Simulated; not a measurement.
# YBi, r2SCAN: a self-consistent calculation at fixed positions

Program: an electronic-structure code (development build), plane waves with its own PAW datasets. The cell is a known structure type with other elements put in, then strained and with its atoms displaced. It was generated, and needn't be a real material.

## Input

Lengths are in Å, energies in eV and positions fractional. Keys for the starting density, mixing and convergence are left out.

```yaml
crystal:
  lattice:
    - [0.068018, 2.907415, 2.980103]
    - [2.965112, -0.021555, 3.069677]
    - [2.870636, 2.902511, 0.072922]
  atoms:
    - { symbol: "Y", position: [0.002338, 0.976474, 0.035466] }
    - { symbol: Bi, position: [0.483098, 0.481089, 0.529269] }
kpoints:
  mp_grid: { grid: [5, 5, 5], shift: [0.0, 0.5, 0.0] }
magnetization:
  spin_polarized: false
scf:
  occupations: { method: methfessel_paxton, width: 0.0252 }
  lower_state_search: "off"
hamiltonian:
  pseudopotentials: { kind: paw }
  xc: r2scan
basis:
  ecutwfc: 500
```

## Result

- Free energy: -16272.2511 eV per cell, -8136.1256 eV per atom (its zero depends on the PAW datasets)
- Energy extrapolated to zero smearing: -16272.2512 eV per cell
- Valence electrons: 26
- k-points at the start of the run: 63
- Spin: not polarised

Electrons near each atom are the smooth valence density's integral over a sphere (radii in Å: Y 1.40, Bi 1.40). The spheres may overlap, only waves up to 11 Å⁻¹ are summed, and the values aren't ionic charges.

| Atom | Electrons |
|---|---|
| Y 1 | 9.06 |
| Bi 2 | 13.33 |

Long-wave Fourier components of the smooth valence density, as the integral over the cell of the density times exp(-iG·r), in electrons:

| h k l | d, Å | Re | Im |
|---|---|---|---|
| 0 1 0 | 3.460 | -3.10 | -0.19 |
| 1 1 1 | 3.426 | -3.10 | -0.92 |
| 1 0 0 | 3.322 | -2.94 | -1.03 |
| 0 0 1 | 3.314 | -2.99 | 0.32 |
| 1 1 0 | 2.985 | 12.9 | 2.46 |
| 1 0 1 | 2.916 | 12.6 | -1.78 |
| 0 1 1 | 2.881 | 12.5 | -0.86 |
| 1 2 1 | 2.132 | 7.97 | 0.95 |
| 0 1 -1 | 2.091 | 7.34 | 2.51 |
| 2 1 1 | 2.080 | 7.63 | 0.36 |
| 1 -1 0 | 2.058 | 7.48 | -0.54 |
| 1 1 2 | 2.040 | 7.20 | -1.54 |
| 1 0 -1 | 2.018 | 7.01 | 1.84 |
| 1 2 0 | 1.823 | -1.04 | -0.52 |

This state isn't known to be the ground state.
